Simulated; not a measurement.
# HSiCCa, r2SCAN: a self-consistent calculation at fixed positions

Program: an electronic-structure code (development build), plane waves with its own PAW datasets. The cell is a known structure type with other elements put in, at an estimated volume. It was generated, and needn't be a real material.

## Input

Lengths are in Å, energies in eV and positions fractional. Keys for the starting density, mixing and convergence are left out.

```yaml
crystal:
  lattice:
    - [3.808393, 0.0, 0.0]
    - [-1.904196, 3.298168, 0.0]
    - [0.0, 0.0, 4.433676]
  atoms:
    - { symbol: H, position: [0.6667, 0.3333, 0.925] }
    - { symbol: Si, position: [0.3333, 0.6667, 0.4337] }
    - { symbol: C, position: [0.6667, 0.3333, 0.5568] }
    - { symbol: Ca, position: [0.0, 0.0, 0.0] }
kpoints:
  mp_grid: { grid: [6, 6, 4], shift: [0.0, 0.0, 0.5] }
magnetization:
  spin_polarized: false
scf:
  occupations: { method: fermi_dirac }
  lower_state_search: "off"
hamiltonian:
  pseudopotentials: { kind: paw }
  xc: r2scan
basis:
  ecutwfc: 500
```

## Result

- Free energy: -2726.2785 eV per cell, -681.5696 eV per atom (its zero depends on the PAW datasets)
- Energy extrapolated to zero smearing: -2726.2499 eV per cell
- Valence electrons: 19
- k-points at the start of the run: 42
- Spin: not polarised

Electrons near each atom are the smooth valence density's integral over a sphere (radii in Å: H 0.66, Si 1.40, C 1.06, Ca 1.40). The spheres may overlap, only waves up to 11 Å⁻¹ are summed, and the values aren't ionic charges.

| Atom | Electrons |
|---|---|
| H 1 | 0.65 |
| Si 2 | 3.22 |
| C 3 | 3.41 |
| Ca 4 | 8.53 |

Long-wave Fourier components of the smooth valence density, as its integral over the cell times exp(-iG·r), in electrons:

| h k l | d, Å | Re | Im |
|---|---|---|---|
| 0 0 1 | 4.434 | 3.20 | 0.50 |
| 0 1 0 | 3.298 | 3.67 | -1.66 |
| 1 0 0 | 3.298 | 3.67 | 1.66 |
| 1 -1 0 | 3.298 | 3.67 | -1.66 |
| 0 1 1 | 2.646 | 7.02 | 0.35 |
| 0 1 -1 | 2.646 | 4.82 | 0.90 |
| 1 0 1 | 2.646 | 4.82 | -0.90 |
| 1 0 -1 | 2.646 | 7.02 | -0.35 |
| 1 -1 1 | 2.646 | 7.02 | 0.35 |
| 1 -1 -1 | 2.646 | 4.82 | 0.90 |
| 0 0 2 | 2.217 | 5.60 | -0.49 |
| 1 1 0 | 1.904 | 4.62 | 0.00 |
| 1 -2 0 | 1.904 | 4.62 | 0.00 |
| 2 -1 0 | 1.904 | 4.62 | 0.00 |

This state isn't known to be the ground state.
